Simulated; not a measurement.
# PdBaO3, r2SCAN: a self-consistent calculation at fixed positions

Program: an electronic-structure code (development build), plane waves with its own PAW datasets. The cell is a known structure type with other elements put in, at an estimated volume. It was generated, and needn't be a real material.

## Input

Lengths are in Å, energies in eV and positions fractional. Keys for the starting density, mixing and convergence are left out.

```yaml
crystal:
  lattice:
    - [4.095235, 0.0, 0.0]
    - [0.0, 4.095235, 0.0]
    - [0.0, 0.0, 4.095235]
  atoms:
    - { symbol: Pd, position: [0.0, 0.0, 0.0] }
    - { symbol: Ba, position: [0.5, 0.5, 0.5] }
    - { symbol: O, position: [0.5, 0.0, 0.0] }
    - { symbol: O, position: [0.0, 0.5, 0.0] }
    - { symbol: O, position: [0.0, 0.0, 0.5] }
kpoints:
  mp_grid: { grid: [5, 5, 5], shift: [0.0, 0.0, 0.0] }
magnetization:
  spin_polarized: false
scf:
  occupations: { method: fermi_dirac }
  lower_state_search: "off"
hamiltonian:
  pseudopotentials: { kind: paw }
  xc: r2scan
basis:
  ecutwfc: 500
```

## Result

- Free energy: -14655.6545 eV per cell, -2931.1309 eV per atom (its zero depends on the PAW datasets)
- Energy extrapolated to zero smearing: -14655.5676 eV per cell
- Valence electrons: 46
- k-points at the start of the run: 10
- Spin: not polarised

Electrons near each atom are the smooth valence density's integral over a sphere (radii in Å: Pd 1.40, Ba 1.40, O 0.95). The spheres may overlap, only waves up to 11 Å⁻¹ are summed, and the values aren't ionic charges.

| Atom | Electrons |
|---|---|
| Pd 1 | 17.56 |
| Ba 2 | 7.38 |
| O 3 | 5.63 |
| O 4 | 5.63 |
| O 5 | 5.63 |

Long-wave Fourier components of the smooth valence density, as its integral over the cell times exp(-iG·r), in electrons:

| h k l | d, Å | Re | Im |
|---|---|---|---|
| 0 0 1 | 4.095 | 13.6 | 0.00 |
| 0 1 0 | 4.095 | 13.6 | 0.00 |
| 1 0 0 | 4.095 | 13.6 | 0.00 |
| 0 1 1 | 2.896 | 9.87 | 0.00 |
| 0 1 -1 | 2.896 | 9.87 | 0.00 |
| 1 0 1 | 2.896 | 9.87 | 0.00 |
| 1 0 -1 | 2.896 | 9.87 | 0.00 |
| 1 1 0 | 2.896 | 9.87 | 0.00 |
| 1 -1 0 | 2.896 | 9.87 | 0.00 |
| 1 1 1 | 2.364 | -3.78 | 0.00 |
| 1 1 -1 | 2.364 | -3.78 | 0.00 |
| 1 -1 1 | 2.364 | -3.78 | 0.00 |
| 1 -1 -1 | 2.364 | -3.78 | 0.00 |
| 0 0 2 | 2.048 | 18.0 | 0.00 |

This state isn't known to be the ground state.
